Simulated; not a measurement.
# ScGa3, a composed functional: a self-consistent calculation at fixed positions

Program: an electronic-structure code (development build), plane waves with its own PAW datasets. The cell is a slab in vacuum. It was generated, and needn't be a real material.

## Input

Lengths are in Å, energies in eV and positions fractional. Keys for the starting density, mixing and convergence are left out.

```yaml
crystal:
  lattice:
    - [4.095587, 0.0, 0.0]
    - [-0.077435, 6.019198, 0.0]
    - [0.0, 0.0, 11.135122]
  atoms:
    - { symbol: Sc, position: [0.031778, 0.127681, 0.064446] }
    - { symbol: Ga, position: [0.517782, 0.370536, 0.192836] }
    - { symbol: Ga, position: [0.47817, 0.884459, 0.188256] }
    - { symbol: Ga, position: [0.015306, 0.635716, 0.0718] }
kpoints:
  mp_grid: { grid: [5, 3, 1], shift: [0.5, 0.0, 0.0] }
magnetization:
  spin_polarized: false
scf:
  occupations: { method: fermi_dirac }
  lower_state_search: "off"
hamiltonian:
  pseudopotentials: { kind: paw }
  xc: { exchange: r2scan, correlation: pbe }
basis:
  ecutwfc: 500
```

## Result

- Free energy: -13506.8578 eV per cell, -3376.7145 eV per atom (its zero depends on the PAW datasets)
- Energy extrapolated to zero smearing: -13506.8055 eV per cell
- Valence electrons: 50
- k-points at the start of the run: 8
- Spin: not polarised

Electrons near each atom are the smooth valence density's integral over a sphere (radii in Å: Sc 1.40, Ga 1.40). The spheres may overlap, only waves up to 11 Å⁻¹ are summed, and the values aren't ionic charges.

| Atom | Electrons |
|---|---|
| Sc 1 | 9.31 |
| Ga 2 | 11.74 |
| Ga 3 | 11.79 |
| Ga 4 | 11.77 |

Long-wave Fourier components of the smooth valence density, as its integral over the cell times exp(-iG·r), in electrons:

| h k l | d, Å | Re | Im |
|---|---|---|---|
| 0 0 1 | 11.135 | 30.0 | -33.1 |
| 0 1 0 | 6.019 | -0.68 | 1.57 |
| 0 0 2 | 5.568 | -3.49 | -31.3 |
| 0 1 1 | 5.295 | -0.31 | 2.13 |
| 0 1 -1 | 5.295 | -1.11 | 1.73 |
| 1 0 0 | 4.095 | -2.77 | -2.80 |
| 0 1 2 | 4.087 | 1.06 | 2.44 |
| 0 1 -2 | 4.087 | -2.60 | 1.30 |
| 1 0 1 | 3.844 | 7.00 | 8.96 |
| 1 0 -1 | 3.844 | 9.58 | -13.7 |
| 0 0 3 | 3.712 | -13.4 | -8.29 |
| 1 -1 0 | 3.406 | -3.70 | -5.22 |
| 1 1 0 | 3.366 | -0.95 | 1.07 |
| 1 0 2 | 3.299 | 22.1 | -0.76 |

This state isn't known to be the ground state.
